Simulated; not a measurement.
# Si4N6Na2, a composed functional: a self-consistent calculation at fixed positions

Program: an electronic-structure code (development build), plane waves with its own PAW datasets. The cell is a slab in vacuum. It was generated, and needn't be a real material.

## Input

Lengths are in Å, energies in eV and positions fractional. Keys for the starting density, mixing and convergence are left out.

```yaml
crystal:
  lattice:
    - [5.533006, 0.0, 0.0]
    - [2.685712, 4.841907, 0.0]
    - [0.0, 0.0, 15.076682]
  atoms:
    - { symbol: Si, position: [0.005467, 0.320202, 0.221955] }
    - { symbol: Si, position: [0.943003, 0.688947, 0.068134] }
    - { symbol: Si, position: [0.62738, 0.006945, 0.22228] }
    - { symbol: Si, position: [0.341129, 0.005921, 0.052573] }
    - { symbol: "N", position: [0.06033, 0.375743, 0.102805] }
    - { symbol: "N", position: [0.898369, 0.62581, 0.265423] }
    - { symbol: "N", position: [0.576968, 0.961587, 0.095785] }
    - { symbol: "N", position: [0.313351, 0.084365, 0.269549] }
    - { symbol: "N", position: [0.198608, 0.795749, 0.065242] }
    - { symbol: "N", position: [0.806357, 0.201577, 0.242255] }
    - { symbol: Na, position: [0.300754, 0.692719, 0.226364] }
    - { symbol: Na, position: [0.66923, 0.358946, 0.056643] }
kpoints:
  mp_grid: { grid: [4, 4, 1], shift: [0.0, 0.0, 0.0] }
magnetization:
  spin_polarized: false
scf:
  occupations: { method: fermi_dirac, width: 0.0431 }
  lower_state_search: "off"
hamiltonian:
  pseudopotentials: { kind: paw }
  xc: { exchange: { pbe: 0.57, rpw86: 0.43 }, correlation: pbesol }
basis:
  ecutwfc: 420
```

## Result

- Free energy: -7878.1892 eV per cell, -656.5158 eV per atom (its zero depends on the PAW datasets)
- Energy extrapolated to zero smearing: -7878.1616 eV per cell
- Valence electrons: 64
- k-points at the start of the run: 10
- Spin: not polarised

Electrons near each atom are the smooth valence density's integral over a sphere (radii in Å: Si 1.40, N 1.02, Na 1.40). The spheres may overlap, only waves up to 11 Å⁻¹ are summed, and the values aren't ionic charges.

| Atom | Electrons |
|---|---|
| Si 1 | 6.30 |
| Si 2 | 4.76 |
| Si 3 | 4.51 |
| Si 4 | 5.87 |
| N 5 | 5.18 |
| N 6 | 4.90 |
| N 7 | 5.45 |
| N 8 | 5.03 |
| N 9 | 5.03 |
| N 10 | 5.12 |
| Na 11 | 8.39 |
| Na 12 | 8.35 |

Long-wave Fourier components of the smooth valence density, as its integral over the cell times exp(-iG·r), in electrons:

| h k l | d, Å | Re | Im |
|---|---|---|---|
| 0 0 1 | 15.077 | 29.4 | -44.7 |
| 0 0 2 | 7.538 | -10.9 | -25.2 |
| 0 0 3 | 5.026 | 1.15 | 0.15 |
| 0 1 0 | 4.842 | -0.35 | -0.02 |
| 1 0 0 | 4.838 | 0.47 | -1.37 |
| 1 1 0 | 4.769 | 2.59 | -4.39 |
| 0 1 1 | 4.610 | -0.46 | -1.29 |
| 0 1 -1 | 4.610 | -2.17 | -0.80 |
| 1 0 1 | 4.607 | -4.17 | -0.36 |
| 1 0 -1 | 4.607 | 0.71 | 2.92 |
| 1 1 1 | 4.547 | 0.74 | -2.06 |
| 1 1 -1 | 4.547 | 6.69 | -1.23 |
| 0 1 2 | 4.074 | -1.96 | -1.47 |
| 0 1 -2 | 4.074 | -0.85 | -4.11 |

This state isn't known to be the ground state.
